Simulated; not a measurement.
# PbS4SrLi2, LDA: a self-consistent calculation at fixed positions

Program: an electronic-structure code (development build), plane waves with its own PAW datasets. The cell is a known structure type with other elements put in, at an estimated volume. It was generated, and needn't be a real material.

## Input

Lengths are in Å, energies in eV and positions fractional. Keys for the starting density, mixing and convergence are left out.

```yaml
crystal:
  lattice:
    - [-3.324631, 3.324631, 3.939043]
    - [3.324631, -3.324631, 3.939043]
    - [3.324631, 3.324631, -3.939043]
  atoms:
    - { symbol: Pb, position: [0.5, 0.5, 0.0] }
    - { symbol: S, position: [0.14205, 0.53335, 0.0] }
    - { symbol: S, position: [0.46665, 0.46665, 0.6087] }
    - { symbol: S, position: [0.53335, 0.14205, 0.0] }
    - { symbol: S, position: [0.85795, 0.85795, 0.3913] }
    - { symbol: Sr, position: [0.0, 0.0, 0.0] }
    - { symbol: Li, position: [0.75, 0.25, 0.5] }
    - { symbol: Li, position: [0.25, 0.75, 0.5] }
kpoints:
  mp_grid: { grid: [4, 4, 4], shift: [0.0, 0.0, 0.0] }
magnetization:
  spin_polarized: false
scf:
  occupations: { method: tetrahedron }
  lower_state_search: "off"
hamiltonian:
  pseudopotentials: { kind: paw }
  xc: lda
basis:
  ecutwfc: 420
```

## Result

- Free energy: -18935.3147 eV per cell, -2366.9143 eV per atom (its zero depends on the PAW datasets)
- Valence electrons: 54
- k-points at the start of the run: 13
- Spin: not polarised

Electrons near each atom are the smooth valence density's integral over a sphere (radii in Å: Pb 1.40, S 1.32, Sr 1.40, Li 1.40). The spheres may overlap, only waves up to 11 Å⁻¹ are summed, and the values aren't ionic charges.

| Atom | Electrons |
|---|---|
| Pb 1 | 12.78 |
| S 2 | 5.49 |
| S 3 | 5.49 |
| S 4 | 5.49 |
| S 5 | 5.49 |
| Sr 6 | 7.97 |
| Li 7 | 2.76 |
| Li 8 | 2.76 |

Long-wave Fourier components of the smooth valence density, as its integral over the cell times exp(-iG·r), in electrons:

| h k l | d, Å | Re | Im |
|---|---|---|---|
| 0 1 0 | 5.081 | -6.86 | 0.00 |
| 0 1 -1 | 5.081 | -6.86 | 0.00 |
| 1 0 0 | 5.081 | -6.86 | 0.00 |
| 1 0 -1 | 5.081 | -6.86 | 0.00 |
| 0 0 1 | 4.702 | 14.6 | 0.00 |
| 1 -1 0 | 4.702 | 14.6 | 0.00 |
| 1 1 -1 | 3.939 | 4.17 | 0.00 |
| 1 -1 1 | 3.325 | 7.47 | 0.00 |
| 1 -1 -1 | 3.325 | 7.47 | 0.00 |
| 0 2 -1 | 3.019 | 15.3 | -8.61 |
| 1 1 0 | 3.019 | 15.3 | 8.61 |
| 1 1 -2 | 3.019 | 15.3 | 8.61 |
| 2 0 -1 | 3.019 | 15.3 | -8.61 |
| 0 1 1 | 2.782 | -1.39 | -4.80 |

This state isn't known to be the ground state.
